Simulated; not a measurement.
# Ce2BaMnO5, PBE +U: a self-consistent calculation at fixed positions

Program: an electronic-structure code (development build), plane waves with its own PAW datasets. The cell is a known structure type with other elements put in, at an estimated volume. It was generated, and needn't be a real material.

## Input

Lengths are in Å, energies in eV and positions fractional. Keys for the starting density, mixing and convergence are left out.

```yaml
crystal:
  lattice:
    - [0.0, 5.96036738, 0.0]
    - [3.89288769, 0.0, 0.0]
    - [1.94644385, 2.98018369, -5.86114892]
  atoms:
    - { symbol: Ce, position: [0.2031, 0.2031, 0.5938], spin: 1.0 }
    - { symbol: Ce, position: [0.7969, 0.7969, 0.4062], spin: -1.0 }
    - { symbol: Ba, position: [0.5, 0.0, 0.0] }
    - { symbol: Mn, position: [0.0, 0.5, 0.0], spin: 4.5 }
    - { symbol: O, position: [0.3897, 0.6507, 0.6986] }
    - { symbol: O, position: [0.9117, 0.6507, 0.6986] }
    - { symbol: O, position: [0.6103, 0.3493, 0.3014] }
    - { symbol: O, position: [0.0883, 0.3493, 0.3014] }
    - { symbol: O, position: [0.0, 0.0, 0.0] }
kpoints:
  mp_grid: { grid: [4, 5, 3], shift: [0.5, 0.0, 0.0] }
magnetization:
  spin_polarized: true
scf:
  occupations: { method: gaussian, width: 0.1618 }
hamiltonian:
  pseudopotentials: { kind: paw }
  xc: pbe
  hubbard:
    projectors: all-electron-ortho-atomic
    sites:
      - { species: Ce, l: f, u_eff: 6.89 }
      - { species: Mn, l: d, u_eff: 3.85 }
    double_counting: amf
basis:
  ecutwfc: 420
```

## Result

- Free energy: -25855.4322 eV per cell, -2872.8258 eV per atom (its zero depends on the PAW datasets)
- Energy extrapolated to zero smearing: -25855.4322 eV per cell
- Valence electrons: 79
- k-points at the start of the run: 30 (the crystal's symmetry wasn't imposed)
- Spin: collinear
- Total spin moment of the cell: about 1.0 μB

Electrons near each atom are the smooth valence density's integral over a sphere (radii in Å: Ce 1.40, Ba 1.40, Mn 1.40, O 0.95). The spheres may overlap, only waves up to 11 Å⁻¹ are summed, and the values aren't ionic charges. The spin moments are the program's own, from other spheres that don't overlap.

| Atom | Electrons | Spin moment, μB |
|---|---|---|
| Ce 1 | 9.53 | 0.89 |
| Ce 2 | 9.53 | -0.89 |
| Ba 3 | 7.33 | 0.00 |
| Mn 4 | 14.70 | 0.76 |
| O 5 | 5.66 | 0.01 |
| O 6 | 5.66 | 0.01 |
| O 7 | 5.66 | 0.00 |
| O 8 | 5.66 | 0.00 |
| O 9 | 5.79 | 0.04 |

Long-wave Fourier components of the smooth valence density, as its integral over the cell times exp(-iG·r), in electrons:

| h k l | d, Å | Re | Im |
|---|---|---|---|
| 0 0 1 | 5.861 | 3.93 | 0.00 |
| 1 0 0 | 5.313 | 17.8 | 0.00 |
| 1 0 1 | 5.313 | 17.8 | 0.00 |
| 0 1 1 | 3.695 | -10.0 | 0.00 |
| 0 1 0 | 3.695 | -10.0 | 0.00 |
| 1 0 2 | 3.268 | 2.08 | 0.00 |
| 1 0 -1 | 3.268 | 2.07 | 0.00 |
| 1 1 1 | 3.259 | -0.54 | 0.00 |
| 1 -1 0 | 3.259 | -0.52 | 0.00 |
| 2 0 1 | 2.980 | 9.47 | 0.00 |
| 0 0 2 | 2.931 | 7.04 | 0.00 |
| 1 1 2 | 2.849 | -15.6 | 0.00 |
| 1 -1 -1 | 2.849 | -15.5 | 0.00 |
| 1 1 0 | 2.849 | -15.6 | 0.00 |

This state isn't known to be the ground state. An open f shell has many self-consistent states, and a run often ends in a higher one.
